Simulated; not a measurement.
# PrAg2Si2, r2SCAN: a self-consistent calculation at fixed positions

Program: an electronic-structure code (development build), plane waves with its own PAW datasets. The cell is strained, with displaced atoms. It was generated, and needn't be a real material.

## Input

Lengths are in Å, energies in eV and positions fractional. Keys for the starting density, mixing and convergence are left out.

```yaml
crystal:
  lattice:
    - [-0.021698, 4.081375, 0.031042]
    - [4.17485, -0.021698, 0.043573]
    - [2.021634, 1.990697, -5.506067]
  atoms:
    - { symbol: Pr, position: [0.987522, 0.988273, 0.010881] }
    - { symbol: Ag, position: [0.746735, 0.247382, 0.507433] }
    - { symbol: Ag, position: [0.25714, 0.755237, 0.50126] }
    - { symbol: Si, position: [0.378306, 0.372532, 0.242832] }
    - { symbol: Si, position: [0.615743, 0.606323, 0.759876] }
kpoints:
  mp_grid: { grid: [5, 5, 3], shift: [0.5, 0.0, 0.0] }
magnetization:
  spin_polarized: false
scf:
  occupations: { method: fermi_dirac, width: 0.0539 }
  lower_state_search: standard
hamiltonian:
  pseudopotentials: { kind: paw }
  xc: r2scan
basis:
  ecutwfc: 500
```

## Result

- Free energy: -23434.9761 eV per cell, -4686.9952 eV per atom (its zero depends on the PAW datasets)
- Energy extrapolated to zero smearing: -23434.9112 eV per cell
- Valence electrons: 59
- k-points at the start of the run: 38
- Spin: not polarised

Electrons near each atom are the smooth valence density's integral over a sphere (radii in Å: Pr 1.40, Ag 1.40, Si 1.40). The spheres may overlap, only waves up to 11 Å⁻¹ are summed, and the values aren't ionic charges.

| Atom | Electrons |
|---|---|
| Pr 1 | 10.36 |
| Ag 2 | 18.39 |
| Ag 3 | 18.39 |
| Si 4 | 3.47 |
| Si 5 | 3.49 |

Long-wave Fourier components of the smooth valence density, as its integral over the cell times exp(-iG·r), in electrons:

| h k l | d, Å | Re | Im |
|---|---|---|---|
| 0 0 1 | 5.542 | -23.2 | 0.23 |
| 0 1 0 | 3.933 | 5.46 | 0.36 |
| 0 1 1 | 3.880 | 4.68 | -0.11 |
| 1 0 0 | 3.848 | 3.72 | 0.55 |
| 1 0 1 | 3.811 | 5.13 | 0.04 |
| 1 -1 0 | 2.934 | -17.6 | 0.02 |
| 1 1 1 | 2.902 | -17.5 | 1.78 |
| 0 1 -1 | 2.795 | 4.97 | 0.77 |
| 0 0 2 | 2.771 | 26.8 | -1.95 |
| 1 0 -1 | 2.759 | 7.10 | 0.76 |
| 0 1 2 | 2.739 | 5.53 | -0.23 |
| 1 0 2 | 2.719 | 5.88 | -0.28 |
| 1 1 0 | 2.598 | 26.8 | 0.21 |
| 1 -1 1 | 2.597 | 26.9 | -0.99 |

This state isn't known to be the ground state.
